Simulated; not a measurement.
# Ru2Te4, a composed functional: a self-consistent calculation at fixed positions

Program: an electronic-structure code (development build), plane waves with its own PAW datasets. The cell is strained, with displaced atoms. It was generated, and needn't be a real material.

## Input

Lengths are in Å, energies in eV and positions fractional. Keys for the starting density, mixing and convergence are left out.

```yaml
crystal:
  lattice:
    - [5.181426, -0.087191, -0.012042]
    - [-0.105527, 6.319486, -0.027709]
    - [-0.00913, -0.017358, 3.974461]
  atoms:
    - { symbol: Ru, position: [0.987162, 0.998392, 0.981571] }
    - { symbol: Ru, position: [0.495481, 0.500656, 0.478016] }
    - { symbol: Te, position: [0.198594, 0.346864, 0.987647] }
    - { symbol: Te, position: [0.780592, 0.605923, 0.026442] }
    - { symbol: Te, position: [0.734945, 0.128272, 0.512131] }
    - { symbol: Te, position: [0.263793, 0.86682, 0.526982] }
kpoints:
  mp_grid: { grid: [3, 2, 3], shift: [0, 0, 0] }
magnetization:
  spin_polarized: false
scf:
  occupations: { method: cold, width: 0.1751 }
hamiltonian:
  pseudopotentials: { kind: paw }
  xc:
    exchange: pbe
    correlation: pbe
    exx: { coeff: 0.26, omega: 0.16 }
basis:
  ecutwfc: 420
```

## Result

The hybrid ran on the mesh above. Its free energy and density were then corrected to a 4×3×5 mesh, by adding the change that a PBE run showed between the two meshes.

- Free energy: -39701.1072 eV per cell, -6616.8512 eV per atom (its zero depends on the PAW datasets)
- Valence electrons: 96
- k-points at the start of the run: 10
- Spin: not polarised

Electrons near each atom are the smooth valence density's integral over a sphere (radii in Å: Ru 1.40, Te 1.40). The spheres may overlap, only waves up to 11 Å⁻¹ are summed, and the values aren't ionic charges.

| Atom | Electrons |
|---|---|
| Ru 1 | 15.70 |
| Ru 2 | 15.44 |
| Te 3 | 14.33 |
| Te 4 | 14.32 |
| Te 5 | 14.29 |
| Te 6 | 14.26 |

Long-wave Fourier components of the smooth valence density, as its integral over the cell times exp(-iG·r), in electrons:

| h k l | d, Å | Re | Im |
|---|---|---|---|
| 0 1 0 | 6.317 | 0.05 | -2.29 |
| 1 0 0 | 5.179 | 4.18 | 1.12 |
| 1 -1 0 | 4.073 | 18.0 | 0.45 |
| 0 0 1 | 3.974 | 0.04 | 1.52 |
| 1 1 0 | 3.941 | 19.3 | -2.60 |
| 0 1 -1 | 3.377 | -7.38 | -7.54 |
| 0 1 1 | 3.350 | -5.43 | 3.08 |
| 1 0 -1 | 3.160 | 23.8 | -1.16 |
| 0 2 0 | 3.158 | 17.9 | -0.27 |
| 1 0 1 | 3.146 | 29.8 | 3.55 |
| 1 -1 1 | 2.847 | 21.9 | -2.69 |
| 1 -1 -1 | 2.842 | 24.7 | 1.64 |
| 1 1 -1 | 2.811 | -26.0 | -4.60 |
| 1 1 1 | 2.785 | -27.0 | -1.23 |

This state isn't known to be the ground state.
